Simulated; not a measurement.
# Cl2Fe, PBE0: a self-consistent calculation at fixed positions

Program: an electronic-structure code (development build), plane waves with its own PAW datasets. The cell is a crystal's, with a point defect. It was generated, and needn't be a real material.

## Input

Lengths are in Å, energies in eV and positions fractional. Keys for the starting density, mixing and convergence are left out.

```yaml
crystal:
  lattice:
    - [3.737849, 0.003871, -0.061187]
    - [-1.865572, 2.978108, 0.099723]
    - [-0.102025, -1.856506, 5.664845]
  atoms:
    - { symbol: Cl, position: [0.983988, 0.99459, 0.996908] }
    - { symbol: Cl, position: [0.21395, 0.445396, 0.702325] }
    - { symbol: Fe, position: [0.728809, 0.509713, 0.238004] }
kpoints:
  mp_grid: { grid: [4, 4, 2], shift: [0, 0, 0] }
magnetization:
  spin_polarized: false
scf:
  occupations: { method: fermi_dirac }
hamiltonian:
  pseudopotentials: { kind: paw }
  xc: pbe0
basis:
  ecutwfc: 420
```

## Result

The hybrid ran on the mesh above. Its free energy and density were then corrected to a 6×6×3 mesh, by adding the change that a PBE run showed between the two meshes.

- Free energy: -6637.0845 eV per cell, -2212.3615 eV per atom (its zero depends on the PAW datasets)
- Valence electrons: 30
- k-points at the start of the run: 20
- Spin: not polarised

Electrons near each atom are the smooth valence density's integral over a sphere (radii in Å: Cl 1.28, Fe 1.40). The spheres may overlap, only waves up to 11 Å⁻¹ are summed, and the values aren't ionic charges.

| Atom | Electrons |
|---|---|
| Cl 1 | 6.23 |
| Cl 2 | 6.20 |
| Fe 3 | 14.92 |

Long-wave Fourier components of the smooth valence density, as the integral over the cell of the density times exp(-iG·r), in electrons:

| h k l | d, Å | Re | Im |
|---|---|---|---|
| 0 0 1 | 5.704 | 5.09 | -8.34 |
| 1 -1 0 | 3.138 | 6.36 | -7.42 |
| 1 0 0 | 3.114 | 2.94 | 8.19 |
| 1 0 -1 | 2.976 | -11.4 | 0.06 |
| 1 -1 1 | 2.914 | -10.7 | -3.52 |
| 0 1 -1 | 2.911 | 1.66 | -7.56 |
| 0 1 0 | 2.853 | -10.9 | -0.42 |
| 0 0 2 | 2.852 | -10.4 | -3.85 |
| 1 -1 -1 | 2.609 | 15.6 | 0.28 |
| 1 0 1 | 2.542 | 14.9 | 3.72 |
| 0 1 -2 | 2.393 | 14.1 | -2.60 |
| 1 0 -2 | 2.330 | 2.67 | -7.49 |
| 0 1 1 | 2.299 | 3.11 | 8.05 |
| 1 -1 2 | 2.263 | -0.39 | 7.25 |

This state isn't known to be the ground state. Spin polarisation was switched off, and a magnetic state may lie much lower.
